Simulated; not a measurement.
# O8Lu2V2, LDA with spin-orbit coupling: a self-consistent calculation at fixed positions

Program: an electronic-structure code (development build), plane waves with its own PAW datasets. The cell is strained, with displaced atoms. It was generated, and needn't be a real material.

## Input

Lengths are in Å, energies in eV and positions fractional. Keys for the starting density, mixing and convergence are left out.

```yaml
crystal:
  lattice:
    - [-3.61515747, 3.63269529, 3.15491423]
    - [3.58346696, -3.65344609, 3.14252532]
    - [3.57944747, 3.61773608, -3.17841392]
  atoms:
    - { symbol: O, position: [0.5469737, 0.35759526, 0.19991864] }
    - { symbol: O, position: [0.11240822, 0.43678242, 0.30742365] }
    - { symbol: O, position: [0.17604071, 0.36870013, 0.83036323] }
    - { symbol: O, position: [0.09409787, 0.77715378, 0.68708684] }
    - { symbol: O, position: [0.20373397, 0.8972338, 0.30636747] }
    - { symbol: O, position: [0.65281364, 0.45839147, 0.81696639] }
    - { symbol: O, position: [0.60904745, 0.93647054, 0.70187958] }
    - { symbol: O, position: [0.6375191, 0.8363371, 0.17351423] }
    - { symbol: Lu, position: [0.99788379, 0.99936561, 0.98766162] }
    - { symbol: Lu, position: [0.75937762, 0.26668836, 0.50470669] }
    - { symbol: V, position: [0.51386947, 0.51096111, 0.00718354] }
    - { symbol: V, position: [0.24842871, 0.74693299, 0.49068247] }
kpoints:
  mp_grid: { grid: [4, 4, 4], shift: [0.0, 0.0, 0.5] }
magnetization:
  noncollinear: true
  spin_orbit: true
scf:
  occupations: { method: fermi_dirac, width: 0.1066 }
hamiltonian:
  pseudopotentials: { kind: paw_fr }
  xc: lda
basis:
  ecutwfc: 420
```

## Result

- Free energy: -39195.0207 eV per cell, -3266.2517 eV per atom (its zero depends on the PAW datasets)
- Energy extrapolated to zero smearing: -39195.0207 eV per cell
- Valence electrons: 124
- k-points at the start of the run: 32
- Spin: spinor wavefunctions, with every site's spin moment under 0.01 μB

Electrons near each atom are the smooth valence density's integral over a sphere (radii in Å: O 0.95, Lu 1.40, V 1.40). The spheres may overlap, only waves up to 11 Å⁻¹ are summed, and the values aren't ionic charges.

| Atom | Electrons |
|---|---|
| O 1 | 5.71 |
| O 2 | 5.91 |
| O 3 | 5.73 |
| O 4 | 5.72 |
| O 5 | 5.72 |
| O 6 | 5.77 |
| O 7 | 5.68 |
| O 8 | 5.80 |
| Lu 9 | 22.73 |
| Lu 10 | 22.75 |
| V 11 | 16.00 |
| V 12 | 15.86 |

Long-wave Fourier components of the smooth valence density, as its integral over the cell times exp(-iG·r), in electrons:

| h k l | d, Å | Re | Im |
|---|---|---|---|
| 1 -1 0 | 5.121 | -1.60 | -1.26 |
| 0 0 1 | 5.070 | 1.52 | 1.01 |
| 0 1 -1 | 4.770 | 7.19 | 5.30 |
| 1 0 -1 | 4.753 | 7.74 | -8.47 |
| 1 0 0 | 4.739 | 8.27 | 8.54 |
| 0 1 0 | 4.706 | 3.79 | -5.79 |
| 1 -1 1 | 3.625 | 61.2 | 2.95 |
| 1 -1 -1 | 3.581 | 61.4 | 1.82 |
| 1 1 -1 | 3.148 | 0.99 | 0.21 |
| 1 -2 1 | 2.888 | 0.87 | 2.42 |
| 2 -1 0 | 2.885 | 3.13 | -2.96 |
| 0 1 -2 | 2.880 | 2.43 | -4.49 |
| 2 -1 -1 | 2.877 | 2.56 | 2.34 |
| 1 0 -2 | 2.865 | 1.69 | 1.06 |

This state isn't known to be the ground state.
